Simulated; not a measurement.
# I6H6O4, a composed functional: a self-consistent calculation at fixed positions

Program: an electronic-structure code (development build), plane waves with its own PAW datasets. The cell is a known structure type with other elements put in, then strained and with its atoms displaced. It was generated, and needn't be a real material.

## Input

Lengths are in Å, energies in eV and positions fractional. Keys for the starting density, mixing and convergence are left out.

```yaml
crystal:
  lattice:
    - [7.219148, -0.012708, -0.003673]
    - [-0.013374, 7.568794, 0.006776]
    - [-0.960436, 0.00733, 6.338004]
  atoms:
    - { symbol: I, position: [0.065045, 0.251503, 0.315217] }
    - { symbol: I, position: [0.939565, 0.755402, 0.682659] }
    - { symbol: H, position: [0.822087, 0.245757, 0.882796] }
    - { symbol: H, position: [0.181803, 0.748449, 0.120181] }
    - { symbol: O, position: [0.322827, 0.251547, 0.541411] }
    - { symbol: O, position: [0.675841, 0.751192, 0.464089] }
    - { symbol: I, position: [0.242621, 0.254571, 0.857973] }
    - { symbol: I, position: [0.754807, 0.746459, 0.144304] }
    - { symbol: O, position: [0.780202, 0.2486, 0.038968] }
    - { symbol: O, position: [0.233092, 0.744784, 0.964326] }
    - { symbol: I, position: [0.50067, 0.999638, 0.495823] }
    - { symbol: I, position: [0.494384, 0.50394, 0.497193] }
    - { symbol: H, position: [0.685733, 0.125891, 0.045848] }
    - { symbol: H, position: [0.307247, 0.627318, 0.955758] }
    - { symbol: H, position: [0.304161, 0.865347, 0.945853] }
    - { symbol: H, position: [0.688027, 0.369067, 0.051362] }
kpoints:
  mp_grid: { grid: [3, 3, 3], shift: [0.0, 0.5, 0.5] }
magnetization:
  spin_polarized: false
scf:
  occupations: { method: fermi_dirac }
  lower_state_search: "off"
hamiltonian:
  pseudopotentials: { kind: paw }
  xc: { exchange: r2scan, correlation: pbe }
basis:
  ecutwfc: 500
```

## Result

- Free energy: -47524.9202 eV per cell, -2970.3075 eV per atom (its zero depends on the PAW datasets)
- Energy extrapolated to zero smearing: -47524.9029 eV per cell
- Valence electrons: 132
- k-points at the start of the run: 14
- Spin: not polarised

Electrons near each atom are the smooth valence density's integral over a sphere (radii in Å: I 1.40, H 0.66, O 0.95). The spheres may overlap, only waves up to 11 Å⁻¹ are summed, and the values aren't ionic charges.

| Atom | Electrons |
|---|---|
| I 1 | 15.05 |
| I 2 | 15.05 |
| H 3 | 0.74 |
| H 4 | 0.69 |
| O 5 | 5.59 |
| O 6 | 5.59 |
| I 7 | 15.05 |
| I 8 | 15.04 |
| O 9 | 5.84 |
| O 10 | 5.95 |
| I 11 | 14.99 |
| I 12 | 14.99 |
| H 13 | 0.64 |
| H 14 | 0.82 |
| H 15 | 0.79 |
| H 16 | 0.66 |

Long-wave Fourier components of the smooth valence density, as its integral over the cell times exp(-iG·r), in electrons:

| h k l | d, Å | Re | Im |
|---|---|---|---|
| 0 1 0 | 7.569 | -0.55 | 0.42 |
| 1 0 0 | 7.137 | -4.93 | -0.99 |
| 0 0 1 | 6.338 | -19.3 | -0.79 |
| 1 -1 0 | 5.201 | 34.8 | 2.13 |
| 1 1 0 | 5.184 | -34.2 | 0.33 |
| 1 0 -1 | 5.138 | 6.93 | -0.44 |
| 0 1 1 | 4.863 | -3.96 | -0.37 |
| 0 1 -1 | 4.855 | 2.56 | -1.02 |
| 1 0 1 | 4.420 | 38.0 | 0.88 |
| 1 -1 -1 | 4.258 | -30.1 | -0.37 |
| 1 1 -1 | 4.244 | 31.0 | -1.46 |
| 1 -1 1 | 3.818 | 11.2 | 0.33 |
| 1 1 1 | 3.816 | -12.6 | 0.12 |
| 0 2 0 | 3.784 | -44.3 | 0.34 |

This state isn't known to be the ground state.
